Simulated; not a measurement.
# CH3, PBE: a self-consistent calculation at fixed positions

Program: an electronic-structure code (development build), plane waves with its own PAW datasets. The system is an isolated atom, molecule or cluster in a periodic box.

## Input

Lengths are in Å, energies in eV and positions fractional. Keys for the starting density, mixing and convergence are left out.

```yaml
crystal:
  lattice:
    - [9.636024, 0.0, 0.0]
    - [0.0, 9.717631, 0.0]
    - [0.0, 0.0, 8.7421]
  atoms:
    - { symbol: C, position: [0.509566202, 0.536752338, 0.536499511], spin: 1.0 }
    - { symbol: H, position: [0.411201318, 0.574663595, 0.497227953] }
    - { symbol: H, position: [0.505316449, 0.424698448, 0.52558212] }
    - { symbol: H, position: [0.588798682, 0.575301552, 0.463500489] }
kpoints:
  mp_grid: { grid: [1, 1, 1], shift: [0.0, 0.0, 0.0] }
magnetization:
  spin_polarized: true
scf:
  occupations: { method: fermi_dirac }
hamiltonian:
  pseudopotentials: { kind: paw }
  xc: pbe
basis:
  ecutwfc: 420
```

## Result

- Free energy: -296.9398 eV per cell, -74.2350 eV per atom (its zero depends on the PAW datasets)
- Energy extrapolated to zero smearing: -296.9398 eV per cell
- Valence electrons: 7
- k-points at the start of the run: 1
- Spin: collinear
- Total spin moment of the cell: about 1.0 μB

Electrons near each atom are the smooth valence density's integral over a sphere (radii in Å: C 1.06, H 0.66). The spheres may overlap, only waves up to 11 Å⁻¹ are summed, and the values aren't ionic charges. The spin moments are the program's own, from other spheres that don't overlap.

| Atom | Electrons | Spin moment, μB |
|---|---|---|
| C 1 | 4.22 | 0.17 |
| H 2 | 0.89 | 0.00 |
| H 3 | 0.86 | 0.00 |
| H 4 | 0.90 | 0.00 |

Long-wave Fourier components of the smooth valence density, as its integral over the cell times exp(-iG·r), in electrons:

| h k l | d, Å | Re | Im |
|---|---|---|---|
| 0 1 0 | 9.718 | -6.26 | 1.32 |
| 1 0 0 | 9.636 | -6.38 | 0.27 |
| 0 0 1 | 8.742 | -6.43 | 0.84 |
| 1 1 0 | 6.842 | 5.67 | -1.38 |
| 1 -1 0 | 6.842 | 5.75 | 0.89 |
| 0 1 1 | 6.499 | 5.70 | -1.98 |
| 0 1 -1 | 6.499 | 5.80 | -0.43 |
| 1 0 1 | 6.475 | 5.89 | -1.05 |
| 1 0 -1 | 6.475 | 5.82 | 0.58 |
| 1 1 1 | 5.388 | -5.20 | 2.03 |
| 1 1 -1 | 5.388 | -5.24 | 0.48 |
| 1 -1 1 | 5.388 | -5.36 | -0.11 |
| 1 -1 -1 | 5.388 | -5.21 | -1.54 |
| 0 2 0 | 4.859 | 4.42 | -2.12 |

This state isn't known to be the ground state.
